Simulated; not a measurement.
# Ga2Mn6C2, a composed functional: a self-consistent calculation at fixed positions

Program: an electronic-structure code (development build), plane waves with its own PAW datasets. The cell is strained, with displaced atoms. It was generated, and needn't be a real material.

## Input

Lengths are in Å, energies in eV and positions fractional. Keys for the starting density, mixing and convergence are left out.

```yaml
crystal:
  lattice:
    - [3.909835, -0.007702, -3.938021]
    - [-0.002213, 3.90152, 0.005489]
    - [3.936239, 0.003275, 3.964424]
  atoms:
    - { symbol: Ga, position: [0.999113, 0.996234, 0.99649] }
    - { symbol: Ga, position: [0.500634, 0.014208, 0.500285] }
    - { symbol: Mn, position: [0.252169, 0.499955, 0.745298] }
    - { symbol: Mn, position: [0.750028, 0.510204, 0.25203] }
    - { symbol: Mn, position: [0.000494, 0.002949, 0.499473] }
    - { symbol: Mn, position: [0.500306, 0.006143, 0.995624] }
    - { symbol: Mn, position: [0.246875, 0.498532, 0.248911] }
    - { symbol: Mn, position: [0.748495, 0.501048, 0.753608] }
    - { symbol: C, position: [0.005874, 0.50224, 0.500702] }
    - { symbol: C, position: [0.507146, 0.499691, 0.998196] }
kpoints:
  mp_grid: { grid: [3, 5, 3], shift: [0.0, 0.5, 0.0] }
magnetization:
  spin_polarized: false
scf:
  occupations: { method: fermi_dirac }
  lower_state_search: "off"
hamiltonian:
  pseudopotentials: { kind: paw }
  xc:
    exchange: { pbe: { weight: 1.0, kappa: 0.678, mu: 0.255 } }
    correlation: { pbe: { weight: 1.0, beta: 0.0427 } }
basis:
  ecutwfc: 420
```

## Result

- Free energy: -31594.9328 eV per cell, -3159.4933 eV per atom (its zero depends on the PAW datasets)
- Energy extrapolated to zero smearing: -31594.6084 eV per cell
- Valence electrons: 124
- k-points at the start of the run: 23
- Spin: not polarised

Electrons near each atom are the smooth valence density's integral over a sphere (radii in Å: Ga 1.40, Mn 1.40, C 1.06). The spheres may overlap, only waves up to 11 Å⁻¹ are summed, and the values aren't ionic charges.

| Atom | Electrons |
|---|---|
| Ga 1 | 12.08 |
| Ga 2 | 12.09 |
| Mn 3 | 14.95 |
| Mn 4 | 14.92 |
| Mn 5 | 14.96 |
| Mn 6 | 14.96 |
| Mn 7 | 14.88 |
| Mn 8 | 14.94 |
| C 9 | 4.21 |
| C 10 | 4.21 |

Long-wave Fourier components of the smooth valence density, as its integral over the cell times exp(-iG·r), in electrons:

| h k l | d, Å | Re | Im |
|---|---|---|---|
| 0 0 1 | 5.587 | -0.18 | 0.64 |
| 1 0 0 | 5.549 | -0.04 | 0.12 |
| 1 0 -1 | 3.951 | -9.19 | 1.42 |
| 1 0 1 | 3.923 | -9.16 | 0.01 |
| 0 1 0 | 3.901 | -9.16 | -0.60 |
| 0 1 1 | 3.200 | 0.70 | 1.23 |
| 0 1 -1 | 3.197 | -0.37 | 0.37 |
| 1 -1 0 | 3.196 | 0.95 | -1.25 |
| 1 1 0 | 3.187 | -0.79 | 1.40 |
| 0 0 2 | 2.793 | 1.92 | 0.99 |
| 1 -1 -1 | 2.780 | 1.84 | -0.08 |
| 2 0 0 | 2.775 | 1.89 | -0.76 |
| 1 1 -1 | 2.772 | 1.87 | -1.46 |
| 1 -1 1 | 2.768 | 1.91 | -0.78 |

This state isn't known to be the ground state.
